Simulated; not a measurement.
# Ni4Si2O8, PBE +U: a self-consistent calculation at fixed positions

Program: an electronic-structure code (development build), plane waves with its own PAW datasets. The cell matches entry 9005830 of the Crystallography Open Database, at 1.049 times its volume per atom.

## Input

Lengths are in Å, energies in eV and positions fractional. Keys for the starting density, mixing and convergence are left out.

```yaml
crystal:
  lattice:
    - [0.0, 4.10804862, 4.10804862]
    - [4.10804862, 0.0, 4.10804862]
    - [4.10804862, 4.10804862, 0.0]
  atoms:
    - { symbol: Ni, position: [0.625, 0.625, 0.625], spin: 2.0 }
    - { symbol: Ni, position: [0.125, 0.625, 0.625], spin: 2.0 }
    - { symbol: Ni, position: [0.625, 0.625, 0.125], spin: 2.0 }
    - { symbol: Ni, position: [0.625, 0.125, 0.625], spin: 2.0 }
    - { symbol: Si, position: [0.0, 0.0, 0.0] }
    - { symbol: Si, position: [0.25, 0.25, 0.25] }
    - { symbol: O, position: [0.3678, 0.3678, 0.3678] }
    - { symbol: O, position: [0.3534, 0.8822, 0.8822] }
    - { symbol: O, position: [0.3678, 0.3678, 0.8966] }
    - { symbol: O, position: [0.8822, 0.3534, 0.8822] }
    - { symbol: O, position: [0.8966, 0.3678, 0.3678] }
    - { symbol: O, position: [0.8822, 0.8822, 0.8822] }
    - { symbol: O, position: [0.3678, 0.8966, 0.3678] }
    - { symbol: O, position: [0.8822, 0.8822, 0.3534] }
kpoints:
  mp_grid: { grid: [4, 4, 4], shift: [0.0, 0.0, 0.0] }
magnetization:
  spin_polarized: true
scf:
  occupations: { method: fermi_dirac }
hamiltonian:
  pseudopotentials: { kind: paw }
  xc: pbe
  hubbard:
    projectors: all-electron-ortho-atomic
    sites: [{ species: Ni, l: d, u: 6.59, j: 0.96 }]
basis:
  ecutwfc: 420
```

## Result

- Free energy: -29168.9513 eV per cell, -2083.4965 eV per atom (its zero depends on the PAW datasets)
- Energy extrapolated to zero smearing: -29168.9513 eV per cell
- Valence electrons: 128
- k-points at the start of the run: 8
- Spin: collinear
- Total spin moment of the cell: about 8.0 μB

Electrons near each atom are the smooth valence density's integral over a sphere (radii in Å: Ni 1.38, Si 1.40, O 0.95). The spheres may overlap, only waves up to 11 Å⁻¹ are summed, and the values aren't ionic charges. The spin moments are the program's own, from other spheres that don't overlap.

| Atom | Electrons | Spin moment, μB |
|---|---|---|
| Ni 1 | 17.41 | 1.73 |
| Ni 2 | 17.41 | 1.73 |
| Ni 3 | 17.41 | 1.73 |
| Ni 4 | 17.41 | 1.73 |
| Si 5 | 6.42 | 0.01 |
| Si 6 | 6.42 | 0.01 |
| O 7 | 5.81 | 0.09 |
| O 8 | 5.81 | 0.09 |
| O 9 | 5.81 | 0.09 |
| O 10 | 5.81 | 0.09 |
| O 11 | 5.81 | 0.09 |
| O 12 | 5.81 | 0.09 |
| O 13 | 5.81 | 0.09 |
| O 14 | 5.81 | 0.09 |

Long-wave Fourier components of the smooth valence density, as its integral over the cell times exp(-iG·r), in electrons:

| h k l | d, Å | Re | Im |
|---|---|---|---|
| 0 0 1 | 4.744 | -17.9 | 17.9 |
| 0 1 0 | 4.744 | -17.9 | 17.9 |
| 1 0 0 | 4.744 | -17.9 | 17.9 |
| 1 1 1 | 4.744 | -17.9 | -17.9 |
| 0 1 -1 | 2.905 | 1.80 | 0.00 |
| 1 0 -1 | 2.905 | 1.80 | 0.00 |
| 1 1 2 | 2.905 | 1.80 | 0.00 |
| 1 2 1 | 2.905 | 1.80 | 0.00 |
| 1 -1 0 | 2.905 | 1.80 | 0.00 |
| 2 1 1 | 2.905 | 1.80 | 0.00 |
| 0 1 2 | 2.477 | 18.2 | 18.2 |
| 0 2 1 | 2.477 | 18.2 | 18.2 |
| 1 0 2 | 2.477 | 18.2 | 18.2 |
| 1 1 -1 | 2.477 | 18.2 | -18.2 |

This state isn't known to be the ground state.
